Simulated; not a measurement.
# LiSn3, PBE: a self-consistent calculation at fixed positions

Program: an electronic-structure code (development build), plane waves with its own PAW datasets. The cell is a known structure type with other elements put in, at an estimated volume. It was generated, and needn't be a real material.

## Input

Lengths are in Å, energies in eV and positions fractional. Keys for the starting density, mixing and convergence are left out.

```yaml
crystal:
  lattice:
    - [0.0, 4.353545, 0.0]
    - [4.353545, 0.0, 0.0]
    - [2.176773, 2.176773, -4.839652]
  atoms:
    - { symbol: Li, position: [0.5, 0.5, 0.0] }
    - { symbol: Sn, position: [0.0, 0.0, 0.0] }
    - { symbol: Sn, position: [0.75, 0.25, 0.5] }
    - { symbol: Sn, position: [0.25, 0.75, 0.5] }
kpoints:
  mp_grid: { grid: [5, 5, 4], shift: [0.5, 0.5, 0.5] }
magnetization:
  spin_polarized: false
scf:
  occupations: { method: fermi_dirac }
  lower_state_search: "off"
hamiltonian:
  pseudopotentials: { kind: paw }
  xc: pbe
basis:
  ecutwfc: 420
```

## Result

- Free energy: -18277.7056 eV per cell, -4569.4264 eV per atom (its zero depends on the PAW datasets)
- Energy extrapolated to zero smearing: -18277.6823 eV per cell
- Valence electrons: 45
- k-points at the start of the run: 30
- Spin: not polarised

Electrons near each atom are the smooth valence density's integral over a sphere (radii in Å: Li 1.40, Sn 1.40). The spheres may overlap, only waves up to 11 Å⁻¹ are summed, and the values aren't ionic charges.

| Atom | Electrons |
|---|---|
| Li 1 | 2.56 |
| Sn 2 | 12.20 |
| Sn 3 | 12.25 |
| Sn 4 | 12.25 |

Long-wave Fourier components of the smooth valence density, as its integral over the cell times exp(-iG·r), in electrons:

| h k l | d, Å | Re | Im |
|---|---|---|---|
| 0 0 1 | 4.840 | -8.70 | 0.00 |
| 0 1 1 | 3.970 | 7.87 | 0.00 |
| 1 0 1 | 3.970 | 7.87 | 0.00 |
| 0 1 0 | 3.970 | 7.86 | 0.00 |
| 1 0 0 | 3.970 | 7.86 | 0.00 |
| 1 1 1 | 3.078 | -6.54 | 0.00 |
| 1 -1 0 | 3.078 | -6.52 | 0.00 |
| 1 1 0 | 2.598 | 22.9 | 0.00 |
| 1 1 2 | 2.598 | 22.9 | 0.00 |
| 1 -1 1 | 2.598 | 22.9 | 0.00 |
| 1 -1 -1 | 2.598 | 22.9 | 0.00 |
| 0 1 2 | 2.592 | 5.41 | 0.00 |
| 0 1 -1 | 2.592 | 5.41 | 0.00 |
| 1 0 2 | 2.592 | 5.41 | 0.00 |

This state isn't known to be the ground state.
